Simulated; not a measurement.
# Se2NdRb, a composed functional: a self-consistent calculation at fixed positions

Program: an electronic-structure code (development build), plane waves with its own PAW datasets. The cell is strained, with displaced atoms. It was generated, and needn't be a real material.

## Input

Lengths are in Å, energies in eV and positions fractional. Keys for the starting density, mixing and convergence are left out.

```yaml
crystal:
  lattice:
    - [2.198027, 3.818114, -0.006865]
    - [-2.224236, 3.833247, -0.015189]
    - [0.023929, -2.573693, 8.053114]
  atoms:
    - { symbol: Se, position: [0.244454, 0.104034, 0.72345] }
    - { symbol: Se, position: [0.725691, 0.741422, 0.329437] }
    - { symbol: Nd, position: [0.499941, 0.436009, 0.514101] }
    - { symbol: Rb, position: [0.008337, 0.09784, 0.999694] }
kpoints:
  mp_grid: { grid: [5, 5, 3], shift: [0.0, 0.5, 0.0] }
magnetization:
  spin_polarized: false
scf:
  occupations: { method: fermi_dirac, width: 0.0897 }
  lower_state_search: "off"
hamiltonian:
  pseudopotentials: { kind: paw }
  xc:
    exchange: { pbe: { weight: 1.0, kappa: 0.612, mu: 0.1521 } }
    correlation: pbe
basis:
  ecutwfc: 420
```

## Result

- Free energy: -21346.9683 eV per cell, -5336.7421 eV per atom (its zero depends on the PAW datasets)
- Energy extrapolated to zero smearing: -21346.6723 eV per cell
- Valence electrons: 55
- k-points at the start of the run: 38
- Spin: not polarised

Electrons near each atom are the smooth valence density's integral over a sphere (radii in Å: Se 1.40, Nd 1.40, Rb 1.40). The spheres may overlap, only waves up to 11 Å⁻¹ are summed, and the values aren't ionic charges.

| Atom | Electrons |
|---|---|
| Se 1 | 15.08 |
| Se 2 | 15.06 |
| Nd 3 | 11.45 |
| Rb 4 | 7.50 |

Long-wave Fourier components of the smooth valence density, as its integral over the cell times exp(-iG·r), in electrons:

| h k l | d, Å | Re | Im |
|---|---|---|---|
| 0 0 1 | 8.046 | -14.2 | 2.75 |
| 0 0 2 | 4.023 | -4.92 | 5.06 |
| 0 1 0 | 3.789 | 6.05 | -1.45 |
| 1 1 -1 | 3.782 | -3.84 | -7.87 |
| 1 0 0 | 3.771 | -4.41 | -0.42 |
| 0 1 -1 | 3.666 | -8.07 | -14.1 |
| 1 1 0 | 3.641 | -7.62 | -12.6 |
| 1 0 -1 | 3.639 | -8.72 | -5.38 |
| 1 1 -2 | 3.239 | 23.0 | 18.5 |
| 0 1 1 | 3.231 | 26.2 | 4.72 |
| 1 0 1 | 3.227 | 33.7 | -2.46 |
| 0 1 -2 | 3.014 | 1.38 | -2.32 |
| 1 0 -2 | 2.994 | 10.8 | 4.63 |
| 1 1 1 | 2.990 | 10.0 | 1.07 |

This state isn't known to be the ground state.
